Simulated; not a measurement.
# Cd2Pr, PBE +U: a self-consistent calculation at fixed positions

Program: an electronic-structure code (development build), plane waves with its own PAW datasets. The cell is strained, with displaced atoms. It was generated, and needn't be a real material.

## Input

Lengths are in Å, energies in eV and positions fractional. Keys for the starting density, mixing and convergence are left out.

```yaml
crystal:
  lattice:
    - [5.015528, -0.000412, 0.002048]
    - [-2.50812, 4.348189, 0.002537]
    - [0.001399, 0.002809, 3.430201]
  atoms:
    - { symbol: Cd, position: [0.329342, 0.664259, 0.411102] }
    - { symbol: Cd, position: [0.676712, 0.315419, 0.555185] }
    - { symbol: Pr, position: [0.981164, 0.99899, 0.026163] }
kpoints:
  mp_grid: { grid: [4, 4, 5], shift: [0.0, 0.5, 0.0] }
magnetization:
  spin_polarized: true
scf:
  occupations: { method: fermi_dirac, width: 0.022 }
hamiltonian:
  pseudopotentials: { kind: paw }
  xc: pbe
  hubbard:
    projectors: all-electron-ortho-atomic
    sites: [{ species: Pr, l: f, u_eff: 2.95 }]
basis:
  ecutwfc: 420
```

## Result

- Free energy: -23443.7167 eV per cell, -7814.5722 eV per atom (its zero depends on the PAW datasets)
- Energy extrapolated to zero smearing: -23443.7158 eV per cell
- Valence electrons: 53
- k-points at the start of the run: 40
- Spin: collinear
- Total spin moment of the cell: about 2.1 μB

Electrons near each atom are the smooth valence density's integral over a sphere (radii in Å: Cd 1.40, Pr 1.40). The spheres may overlap, only waves up to 11 Å⁻¹ are summed, and the values aren't ionic charges. The spin moments are the program's own, from other spheres that don't overlap.

| Atom | Electrons | Spin moment, μB |
|---|---|---|
| Cd 1 | 18.84 | 0.00 |
| Cd 2 | 18.83 | 0.00 |
| Pr 3 | 10.43 | 2.06 |

Eigenvalues of the Hubbard occupation matrices (spin up; spin down):

- Pr 3 4f: 0.01 0.01 0.02 0.03 0.03 0.99 0.99; 0.00 0.00 0.01 0.01 0.01 0.01 0.01

Long-wave Fourier components of the smooth valence density, as its integral over the cell times exp(-iG·r), in electrons:

| h k l | d, Å | Re | Im |
|---|---|---|---|
| 0 1 0 | 4.348 | -6.56 | -0.90 |
| 1 -1 0 | 4.345 | -10.5 | 2.52 |
| 1 0 0 | 4.344 | -6.80 | 1.29 |
| 0 0 1 | 3.430 | -19.6 | -3.88 |
| 0 1 1 | 2.695 | 24.2 | 2.63 |
| 1 0 1 | 2.694 | 5.33 | -0.18 |
| 1 -1 -1 | 2.692 | 8.48 | 0.51 |
| 1 -1 1 | 2.692 | 26.4 | 0.23 |
| 0 1 -1 | 2.691 | 5.15 | 0.78 |
| 1 0 -1 | 2.690 | 24.2 | -1.20 |
| 1 -2 0 | 2.510 | 27.0 | -2.94 |
| 1 1 0 | 2.510 | 27.4 | 1.57 |
| 2 -1 0 | 2.508 | 27.0 | -1.40 |
| 0 2 0 | 2.174 | -8.58 | -1.46 |

This state isn't known to be the ground state. An open f shell has many self-consistent states, and a run often ends in a higher one.
